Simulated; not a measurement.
# Li2Br4Mo2Cd4Se4, a composed functional +U: a self-consistent calculation at fixed positions

Program: an electronic-structure code (development build), plane waves with its own PAW datasets. The cell is a stack of two films. It was generated, and needn't be a real material.

## Input

Lengths are in Å, energies in eV and positions fractional. Keys for the starting density, mixing and convergence are left out.

```yaml
crystal:
  lattice:
    - [4.057293, 0.025842, -0.034608]
    - [-0.043671, -6.742359, -0.009776]
    - [-0.124517, 0.020813, 14.467562]
  atoms:
    - { symbol: Li, position: [0.331974, 0.680736, 0.232714] }
    - { symbol: Li, position: [0.234039, 0.189637, 0.053713] }
    - { symbol: Br, position: [0.272684, 0.436454, 0.134826] }
    - { symbol: Br, position: [0.287407, 0.9126, 0.141533] }
    - { symbol: Br, position: [0.206375, 0.181046, 0.409684] }
    - { symbol: Br, position: [0.780498, 0.671992, 0.318201] }
    - { symbol: Mo, position: [0.790508, 0.182798, 0.257883] }
    - { symbol: Mo, position: [0.750385, 0.709024, 0.034861] }
    - { symbol: Cd, position: [0.282876, 0.944701, 0.536362] }
    - { symbol: Cd, position: [0.789868, 0.965515, 0.781226] }
    - { symbol: Cd, position: [0.728538, 0.474786, 0.616259] }
    - { symbol: Cd, position: [0.257973, 0.444588, 0.880701] }
    - { symbol: Se, position: [0.202005, 0.294485, 0.528608] }
    - { symbol: Se, position: [0.791999, 0.312115, 0.801134] }
    - { symbol: Se, position: [0.744872, 0.814322, 0.610657] }
    - { symbol: Se, position: [0.245314, 0.845426, 0.884146] }
  symmetry: { detect: false, time_reversal: true }
kpoints:
  mp_grid: { grid: [5, 3, 2], shift: [0.0, 0.0, 0.0] }
magnetization:
  spin_polarized: true
scf:
  occupations: { method: fermi_dirac }
  lower_state_search: "off"
hamiltonian:
  pseudopotentials: { kind: paw }
  xc:
    exchange: { pbe: { weight: 1.0, kappa: 1.21, mu: 0.1995 } }
    correlation: { pbe: 1.0 }
  hubbard: { projectors: atomic, sites: [{ species: Mo, l: d, u_eff: 3.71 }] }
basis:
  ecutwfc: 420
```

## Result

- Free energy: -76216.8298 eV per cell, -4763.5519 eV per atom (its zero depends on the PAW datasets)
- Energy extrapolated to zero smearing: -76216.7654 eV per cell
- Valence electrons: 206
- k-points at the start of the run: 16
- Spin: collinear

Electrons near each atom are the smooth valence density's integral over a sphere (radii in Å: Li 1.40, Br 1.40, Mo 1.40, Cd 1.40, Se 1.40). The spheres may overlap, only waves up to 11 Å⁻¹ are summed, and the values aren't ionic charges. The spin moments are the program's own, from other spheres that don't overlap.

| Atom | Electrons | Spin moment, μB |
|---|---|---|
| Li 1 | 3.83 | 0.00 |
| Li 2 | 3.24 | 0.00 |
| Br 3 | 6.26 | 0.00 |
| Br 4 | 6.28 | -0.01 |
| Br 5 | 6.99 | 0.00 |
| Br 6 | 6.15 | -0.01 |
| Mo 7 | 12.26 | -3.64 |
| Mo 8 | 12.26 | -3.65 |
| Cd 9 | 19.10 | 0.00 |
| Cd 10 | 18.91 | -0.01 |
| Cd 11 | 18.89 | 0.01 |
| Cd 12 | 18.86 | 0.02 |
| Se 13 | 15.93 | -0.01 |
| Se 14 | 15.28 | 0.00 |
| Se 15 | 15.42 | 0.00 |
| Se 16 | 15.08 | 0.01 |

Long-wave Fourier components of the smooth valence density, as its integral over the cell times exp(-iG·r), in electrons:

| h k l | d, Å | Re | Im |
|---|---|---|---|
| 0 0 1 | 14.466 | -10.4 | 47.9 |
| 0 0 2 | 7.233 | 3.96 | -5.18 |
| 0 1 0 | 6.742 | 5.10 | 0.47 |
| 0 1 -1 | 6.118 | -7.32 | 14.2 |
| 0 1 1 | 6.104 | -16.5 | 11.7 |
| 0 1 -2 | 4.939 | -18.8 | 10.8 |
| 0 1 2 | 4.924 | 9.38 | 15.6 |
| 0 0 3 | 4.822 | -39.4 | 41.6 |
| 1 0 0 | 4.057 | 6.83 | 7.03 |
| 0 1 -3 | 3.928 | -9.51 | 36.5 |
| 1 0 -1 | 3.924 | 16.3 | -8.96 |
| 0 1 3 | 3.916 | -23.7 | 8.58 |
| 1 0 1 | 3.889 | -15.2 | -2.27 |
| 0 0 4 | 3.616 | -13.5 | -53.2 |

This state isn't known to be the ground state.
